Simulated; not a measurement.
# ReO6MgSr2, PBE: a self-consistent calculation at fixed positions

Program: an electronic-structure code (development build), plane waves with its own PAW datasets. The cell is strained, with displaced atoms. It was generated, and needn't be a real material.

## Input

Lengths are in Å, energies in eV and positions fractional. Keys for the starting density, mixing and convergence are left out.

```yaml
crystal:
  lattice:
    - [0.00195, 5.649696, -0.028469]
    - [5.658372, 0.00195, -0.005318]
    - [2.833942, 2.846068, -4.03204]
  atoms:
    - { symbol: Re, position: [0.981914, 0.01234, 0.975809] }
    - { symbol: O, position: [0.260938, 0.255883, 0.95663] }
    - { symbol: O, position: [0.211448, 0.72756, 0.032064] }
    - { symbol: O, position: [0.784948, 0.748711, 0.005009] }
    - { symbol: O, position: [0.731917, 0.222762, 0.997589] }
    - { symbol: Mg, position: [0.484581, 0.480263, 0.02065] }
    - { symbol: O, position: [0.268921, 0.216781, 0.498598] }
    - { symbol: O, position: [0.764619, 0.721833, 0.479529] }
    - { symbol: Sr, position: [0.753234, 0.261491, 0.497482] }
    - { symbol: Sr, position: [0.247036, 0.751589, 0.507672] }
kpoints:
  mp_grid: { grid: [4, 4, 5], shift: [0.0, 0.5, 0.0] }
magnetization:
  spin_polarized: false
scf:
  occupations: { method: fermi_dirac }
  lower_state_search: "off"
hamiltonian:
  pseudopotentials: { kind: paw }
  xc: pbe
basis:
  ecutwfc: 420
```

## Result

- Free energy: -23293.2744 eV per cell, -2329.3274 eV per atom (its zero depends on the PAW datasets)
- Energy extrapolated to zero smearing: -23293.1886 eV per cell
- Valence electrons: 81
- k-points at the start of the run: 40
- Spin: not polarised

Electrons near each atom are the smooth valence density's integral over a sphere (radii in Å: Re 1.40, O 0.95, Mg 1.40, Sr 1.40). The spheres may overlap, only waves up to 11 Å⁻¹ are summed, and the values aren't ionic charges.

| Atom | Electrons |
|---|---|
| Re 1 | 14.76 |
| O 2 | 5.68 |
| O 3 | 5.69 |
| O 4 | 5.85 |
| O 5 | 5.78 |
| Mg 6 | 9.75 |
| O 7 | 5.75 |
| O 8 | 5.66 |
| Sr 9 | 8.04 |
| Sr 10 | 8.02 |

Long-wave Fourier components of the smooth valence density, as its integral over the cell times exp(-iG·r), in electrons:

| h k l | d, Å | Re | Im |
|---|---|---|---|
| 1 0 1 | 4.643 | 5.32 | 2.78 |
| 0 1 1 | 4.630 | 5.92 | 1.22 |
| 0 1 0 | 4.621 | 2.43 | -1.73 |
| 1 0 0 | 4.599 | 4.31 | 0.30 |
| 0 0 1 | 4.015 | 15.7 | 0.28 |
| 1 1 1 | 3.999 | 15.8 | 7.85 |
| 1 -1 0 | 3.997 | 15.4 | -3.39 |
| 1 1 2 | 2.845 | 14.6 | 0.25 |
| 1 -1 1 | 2.841 | 13.8 | 4.24 |
| 0 2 1 | 2.829 | 13.8 | 1.08 |
| 2 0 1 | 2.825 | 14.4 | 1.00 |
| 1 -1 -1 | 2.824 | 14.8 | 1.52 |
| 1 1 0 | 2.821 | 13.8 | 4.91 |
| 1 0 2 | 2.428 | -0.36 | 3.87 |

This state isn't known to be the ground state.
